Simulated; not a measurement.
# Si4Re4La2, PBE: a self-consistent calculation at fixed positions

Program: an electronic-structure code (development build), plane waves with its own PAW datasets. The cell is a slab in vacuum. It was generated, and needn't be a real material.

## Input

Lengths are in Å, energies in eV and positions fractional. Keys for the starting density, mixing and convergence are left out.

```yaml
crystal:
  lattice:
    - [10.516554, 0.0, 0.0]
    - [0.674266, -3.929725, 0.0]
    - [0.0, 0.0, 15.65798]
  atoms:
    - { symbol: Si, position: [0.295923, 0.374925, 0.025746] }
    - { symbol: Si, position: [0.781034, 0.600366, 0.224713] }
    - { symbol: Re, position: [0.607978, 0.68566, 0.121048] }
    - { symbol: Re, position: [0.477856, 0.266421, 0.141248] }
    - { symbol: Re, position: [0.659768, 0.191214, 0.237195] }
    - { symbol: Re, position: [0.424568, 0.803014, 0.008907] }
    - { symbol: La, position: [0.235643, 0.910533, 0.165415] }
    - { symbol: La, position: [0.852361, 0.0756, 0.086553] }
    - { symbol: Si, position: [0.083193, 0.445331, 0.055879] }
    - { symbol: Si, position: [0.001434, 0.526889, 0.192484] }
kpoints:
  mp_grid: { grid: [2, 5, 1], shift: [0.5, 0.0, 0.0] }
magnetization:
  spin_polarized: false
scf:
  occupations: { method: fermi_dirac }
  lower_state_search: "off"
hamiltonian:
  pseudopotentials: { kind: paw }
  xc: pbe
basis:
  ecutwfc: 420
```

## Result

- Free energy: -58508.5726 eV per cell, -5850.8573 eV per atom (its zero depends on the PAW datasets)
- Energy extrapolated to zero smearing: -58508.4069 eV per cell
- Valence electrons: 98
- k-points at the start of the run: 5
- Spin: not polarised

Electrons near each atom are the smooth valence density's integral over a sphere (radii in Å: Si 1.40, Re 1.40, La 1.40). The spheres may overlap, only waves up to 11 Å⁻¹ are summed, and the values aren't ionic charges.

| Atom | Electrons |
|---|---|
| Si 1 | 3.82 |
| Si 2 | 4.01 |
| Re 3 | 14.03 |
| Re 4 | 14.01 |
| Re 5 | 13.90 |
| Re 6 | 13.62 |
| La 7 | 8.29 |
| La 8 | 8.30 |
| Si 9 | 3.48 |
| Si 10 | 3.43 |

Long-wave Fourier components of the smooth valence density, as its integral over the cell times exp(-iG·r), in electrons:

| h k l | d, Å | Re | Im |
|---|---|---|---|
| 0 0 1 | 15.658 | 59.3 | -60.7 |
| 1 0 0 | 10.365 | -32.0 | 8.71 |
| 1 0 1 | 8.643 | -7.05 | 14.7 |
| 1 0 -1 | 8.643 | -34.7 | -20.7 |
| 0 0 2 | 7.829 | -2.16 | -53.6 |
| 1 0 2 | 6.247 | 2.91 | 0.84 |
| 1 0 -2 | 6.247 | -7.27 | -31.8 |
| 0 0 3 | 5.219 | -17.8 | -13.0 |
| 2 0 0 | 5.183 | 6.09 | -3.76 |
| 2 0 1 | 4.920 | -2.89 | 7.81 |
| 2 0 -1 | 4.920 | 22.3 | 5.98 |
| 1 0 3 | 4.662 | 0.01 | -4.36 |
| 1 0 -3 | 4.662 | 9.09 | -11.8 |
| 2 0 2 | 4.322 | 6.01 | 13.4 |

This state isn't known to be the ground state.
